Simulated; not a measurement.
# Cu2O4H4, a composed functional: a self-consistent calculation at fixed positions

Program: an electronic-structure code (development build), plane waves with its own PAW datasets. The cell matches entry 9007849 of the Crystallography Open Database, at 1.044 times its volume per atom.

## Input

Lengths are in Å, energies in eV and positions fractional. Keys for the starting density, mixing and convergence are left out.

```yaml
crystal:
  lattice:
    - [2.989512, 0.0, 0.0]
    - [1.494756, -5.372723, 0.0]
    - [0.0, 0.0, -5.332046]
  atoms:
    - { symbol: Cu, position: [0.182, 0.636, 0.75] }
    - { symbol: Cu, position: [0.818, 0.364, 0.25] }
    - { symbol: O, position: [0.5583, 0.8834, 0.7466] }
    - { symbol: O, position: [0.4417, 0.1166, 0.2466] }
    - { symbol: O, position: [0.7994, 0.4012, 0.8033] }
    - { symbol: O, position: [0.2006, 0.5988, 0.3033] }
    - { symbol: H, position: [0.5058, 0.9884, 0.5882] }
    - { symbol: H, position: [0.4942, 0.0116, 0.0882] }
    - { symbol: H, position: [0.9001, 0.1998, 0.8086] }
    - { symbol: H, position: [0.0999, 0.8002, 0.3086] }
kpoints:
  mp_grid: { grid: [6, 4, 4], shift: [0.0, 0.0, 0.5] }
magnetization:
  spin_polarized: false
scf:
  occupations: { method: fermi_dirac }
  lower_state_search: "off"
hamiltonian:
  pseudopotentials: { kind: paw }
  xc: { exchange: { slater: 0.64, pbe: 0.36 }, correlation: lyp }
basis:
  ecutwfc: 420
```

## Result

- Free energy: -15400.9100 eV per cell, -1540.0910 eV per atom (its zero depends on the PAW datasets)
- Energy extrapolated to zero smearing: -15400.8343 eV per cell
- Valence electrons: 66
- k-points at the start of the run: 28
- Spin: not polarised

Electrons near each atom are the smooth valence density's integral over a sphere (radii in Å: Cu 1.40, O 0.95, H 0.66). The spheres may overlap, only waves up to 11 Å⁻¹ are summed, and the values aren't ionic charges.

| Atom | Electrons |
|---|---|
| Cu 1 | 18.85 |
| Cu 2 | 18.85 |
| O 3 | 5.75 |
| O 4 | 5.75 |
| O 5 | 5.69 |
| O 6 | 5.69 |
| H 7 | 0.92 |
| H 8 | 0.92 |
| H 9 | 0.78 |
| H 10 | 0.78 |

Long-wave Fourier components of the smooth valence density, as its integral over the cell times exp(-iG·r), in electrons:

| h k l | d, Å | Re | Im |
|---|---|---|---|
| 0 1 0 | 5.373 | -21.4 | 0.00 |
| 0 1 1 | 3.785 | -23.9 | -2.59 |
| 0 1 -1 | 3.785 | 23.9 | -2.59 |
| 1 0 0 | 2.880 | 6.11 | 0.00 |
| 1 1 0 | 2.880 | 6.10 | 0.00 |
| 0 2 0 | 2.686 | -0.09 | 0.00 |
| 0 0 2 | 2.666 | -42.0 | 4.45 |
| 1 0 1 | 2.534 | 14.0 | 2.49 |
| 1 0 -1 | 2.534 | -14.0 | 2.49 |
| 1 1 1 | 2.534 | -14.0 | -2.49 |
| 1 1 -1 | 2.534 | 14.0 | -2.49 |
| 0 2 1 | 2.399 | 11.8 | 1.88 |
| 0 2 -1 | 2.399 | -11.8 | 1.88 |
| 0 1 2 | 2.388 | 16.1 | -4.42 |

This state isn't known to be the ground state.
